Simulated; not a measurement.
# Ni5Sc, r2SCAN: a self-consistent calculation at fixed positions

Program: an electronic-structure code (development build), plane waves with its own PAW datasets. The cell is disordered. It was generated, and needn't be a real material.

## Input

Lengths are in Å, energies in eV and positions fractional. Keys for the starting density, mixing and convergence are left out.

```yaml
crystal:
  lattice:
    - [4.627969, -0.061442, 0.008927]
    - [0.070309, 4.031696, -0.522055]
    - [-0.679911, 0.052432, 4.385855]
  atoms:
    - { symbol: Ni, position: [0.384842, 0.472014, 0.765292] }
    - { symbol: Ni, position: [0.575756, 0.956898, 0.651399] }
    - { symbol: Ni, position: [0.030372, 0.141292, 0.901642] }
    - { symbol: Sc, position: [0.173573, 0.683948, 0.252814] }
    - { symbol: Ni, position: [0.656126, 0.857442, 0.143973] }
    - { symbol: Ni, position: [0.819044, 0.33265, 0.449939] }
kpoints:
  mp_grid: { grid: [4, 5, 4], shift: [0.5, 0.5, 0.0] }
magnetization:
  spin_polarized: false
scf:
  occupations: { method: fermi_dirac }
  lower_state_search: "off"
hamiltonian:
  pseudopotentials: { kind: paw }
  xc: r2scan
basis:
  ecutwfc: 500
```

## Result

- Free energy: -31365.1489 eV per cell, -5227.5248 eV per atom (its zero depends on the PAW datasets)
- Energy extrapolated to zero smearing: -31365.0228 eV per cell
- Valence electrons: 101
- k-points at the start of the run: 40
- Spin: not polarised

Electrons near each atom are the smooth valence density's integral over a sphere (radii in Å: Ni 1.38, Sc 1.40). The spheres may overlap, only waves up to 11 Å⁻¹ are summed, and the values aren't ionic charges.

| Atom | Electrons |
|---|---|
| Ni 1 | 17.82 |
| Ni 2 | 18.03 |
| Ni 3 | 17.71 |
| Sc 4 | 9.88 |
| Ni 5 | 17.96 |
| Ni 6 | 17.72 |

Long-wave Fourier components of the smooth valence density, as the integral over the cell of the density times exp(-iG·r), in electrons:

| h k l | d, Å | Re | Im |
|---|---|---|---|
| 1 0 0 | 4.575 | -8.67 | 13.9 |
| 0 0 1 | 4.356 | -0.16 | 12.0 |
| 0 1 0 | 4.037 | 8.13 | -4.63 |
| 1 0 -1 | 3.425 | -5.85 | -0.13 |
| 0 1 -1 | 3.154 | -6.42 | 6.62 |
| 1 -1 0 | 3.049 | -3.76 | 36.9 |
| 1 1 0 | 3.006 | -0.18 | -3.65 |
| 1 0 1 | 2.939 | 19.2 | -22.0 |
| 0 1 1 | 2.800 | 24.8 | 6.66 |
| 1 1 -1 | 2.725 | 1.49 | -4.70 |
| 1 -1 -1 | 2.512 | 37.3 | -4.34 |
| 1 -1 1 | 2.484 | 18.7 | 25.0 |
| 2 0 0 | 2.287 | 4.29 | -8.01 |
| 1 1 1 | 2.281 | -5.26 | 5.84 |

This state isn't known to be the ground state. Spin polarisation was switched off, and a magnetic state may lie much lower.
